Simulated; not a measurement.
# Fe2S2, r2SCAN: a self-consistent calculation at fixed positions

Program: an electronic-structure code (development build), plane waves with its own PAW datasets. The cell is a known structure type with other elements put in, at an estimated volume. It was generated, and needn't be a real material.

## Input

Lengths are in Å, energies in eV and positions fractional. Keys for the starting density, mixing and convergence are left out.

```yaml
crystal:
  lattice:
    - [2.76818752, 2.76818752, 0.0]
    - [-2.76818752, 2.76818752, 0.0]
    - [0.0, 0.0, 5.53637504]
  atoms:
    - { symbol: Fe, position: [0.0, 0.0, 0.0], spin: 4.0 }
    - { symbol: Fe, position: [0.5, 0.5, 0.5], spin: 4.0 }
    - { symbol: S, position: [0.5, 0.0, 0.25] }
    - { symbol: S, position: [0.0, 0.5, 0.75] }
kpoints:
  mp_grid: { grid: [5, 5, 3], shift: [0.5, 0.5, 0.0] }
magnetization:
  spin_polarized: true
scf:
  occupations: { method: fermi_dirac, width: 0.0272 }
hamiltonian:
  pseudopotentials: { kind: paw }
  xc: r2scan
basis:
  ecutwfc: 500
```

## Result

- Free energy: -10785.1827 eV per cell, -2696.2957 eV per atom (its zero depends on the PAW datasets)
- Energy extrapolated to zero smearing: -10785.1827 eV per cell
- Valence electrons: 44
- k-points at the start of the run: 38 (the crystal's symmetry wasn't imposed)
- Spin: collinear
- Total spin moment of the cell: about 0.0 μB

Electrons near each atom are the smooth valence density's integral over a sphere (radii in Å: Fe 1.40, S 1.32). The spheres may overlap, only waves up to 11 Å⁻¹ are summed, and the values aren't ionic charges. The spin moments are the program's own, from other spheres that don't overlap.

| Atom | Electrons | Spin moment, μB |
|---|---|---|
| Fe 1 | 15.23 | -3.30 |
| Fe 2 | 15.23 | 3.30 |
| S 3 | 5.46 | 0.00 |
| S 4 | 5.46 | 0.00 |

Long-wave Fourier components of the smooth valence density, as the integral over the cell of the density times exp(-iG·r), in electrons:

| h k l | d, Å | Re | Im |
|---|---|---|---|
| 0 1 1 | 3.196 | 23.4 | -5.91 |
| 0 1 -1 | 3.196 | 23.4 | 5.91 |
| 1 0 1 | 3.196 | 23.4 | 5.92 |
| 1 0 -1 | 3.196 | 23.4 | -5.91 |
| 0 0 2 | 2.768 | 17.0 | 0.00 |
| 1 1 0 | 2.768 | 17.2 | 0.00 |
| 1 -1 0 | 2.768 | 17.2 | 0.00 |
| 1 1 1 | 2.476 | -0.12 | 0.00 |
| 1 1 -1 | 2.476 | -0.12 | 0.00 |
| 1 -1 1 | 2.476 | 0.12 | 0.00 |
| 1 -1 -1 | 2.476 | 0.12 | 0.00 |
| 0 2 0 | 1.957 | 18.1 | 0.00 |
| 1 1 2 | 1.957 | 17.9 | 0.00 |
| 1 1 -2 | 1.957 | 17.9 | 0.00 |

This state isn't known to be the ground state.
